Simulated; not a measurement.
# Mn2S4Cs3, r2SCAN +U: a self-consistent calculation at fixed positions

Program: an electronic-structure code (development build), plane waves with its own PAW datasets. The cell is a crystal's, with a point defect. It was generated, and needn't be a real material.

## Input

Lengths are in Å, energies in eV and positions fractional. Keys for the starting density, mixing and convergence are left out.

```yaml
crystal:
  lattice:
    - [-0.0154, -0.033082, 6.486655]
    - [7.708052, -0.044195, -0.018221]
    - [3.821599, 6.964203, -3.287977]
  atoms:
    - { symbol: Mn, position: [0.247008, 0.026383, 0.988954], spin: 4.5 }
    - { symbol: Mn, position: [0.749127, 0.988502, 0.015477], spin: 4.5 }
    - { symbol: S, position: [0.89079, 0.283544, 0.791851] }
    - { symbol: S, position: [0.121963, 0.723034, 0.209126] }
    - { symbol: S, position: [0.598666, 0.102712, 0.180489] }
    - { symbol: S, position: [0.421252, 0.923874, 0.822877] }
    - { symbol: Cs, position: [0.839404, 0.828002, 0.686304] }
    - { symbol: Cs, position: [0.336339, 0.500888, 0.681093] }
    - { symbol: Cs, position: [0.648051, 0.496926, 0.327543] }
kpoints:
  mp_grid: { grid: [3, 3, 3], shift: [0.0, 0.0, 0.5] }
magnetization:
  spin_polarized: true
scf:
  occupations: { method: fermi_dirac }
hamiltonian:
  pseudopotentials: { kind: paw }
  xc: r2scan
  hubbard:
    projectors: all-electron-ortho-atomic
    sites: [{ species: Mn, l: d, u_eff: 2.28 }]
basis:
  ecutwfc: 500
```

## Result

- Free energy: -28497.9856 eV per cell, -3166.4428 eV per atom (its zero depends on the PAW datasets)
- Energy extrapolated to zero smearing: -28497.9082 eV per cell
- Valence electrons: 81
- k-points at the start of the run: 14
- Spin: collinear
- Total spin moment of the cell: about 9.0 μB

Electrons near each atom are the smooth valence density's integral over a sphere (radii in Å: Mn 1.40, S 1.32, Cs 1.40). The spheres may overlap, only waves up to 11 Å⁻¹ are summed, and the values aren't ionic charges. The spin moments are the program's own, from other spheres that don't overlap.

| Atom | Electrons | Spin moment, μB |
|---|---|---|
| Mn 1 | 13.88 | 4.33 |
| Mn 2 | 13.94 | 4.20 |
| S 3 | 5.28 | -0.07 |
| S 4 | 5.25 | -0.11 |
| S 5 | 5.28 | -0.12 |
| S 6 | 5.33 | -0.07 |
| Cs 7 | 6.68 | 0.01 |
| Cs 8 | 6.69 | 0.00 |
| Cs 9 | 6.69 | 0.00 |

Long-wave Fourier components of the smooth valence density, as its integral over the cell times exp(-iG·r), in electrons:

| h k l | d, Å | Re | Im |
|---|---|---|---|
| 0 0 1 | 6.969 | 25.7 | 6.12 |
| 0 1 0 | 6.778 | 23.3 | 4.00 |
| 0 1 1 | 6.712 | 34.6 | -1.24 |
| 1 0 -1 | 5.904 | -4.76 | -5.67 |
| 1 0 0 | 5.858 | -4.52 | 5.29 |
| 1 -1 -1 | 4.975 | 3.84 | -4.77 |
| 1 1 0 | 4.951 | 1.53 | 5.66 |
| 1 1 -1 | 4.066 | -8.83 | 2.44 |
| 1 -1 -2 | 4.050 | -0.51 | 2.69 |
| 1 -1 0 | 4.048 | -1.50 | 0.03 |
| 1 1 1 | 4.008 | -0.38 | -5.17 |
| 0 1 -1 | 3.999 | 28.8 | -4.56 |
| 0 1 2 | 3.959 | 28.1 | -5.69 |
| 0 2 1 | 3.854 | 7.37 | -5.09 |

This state isn't known to be the ground state.
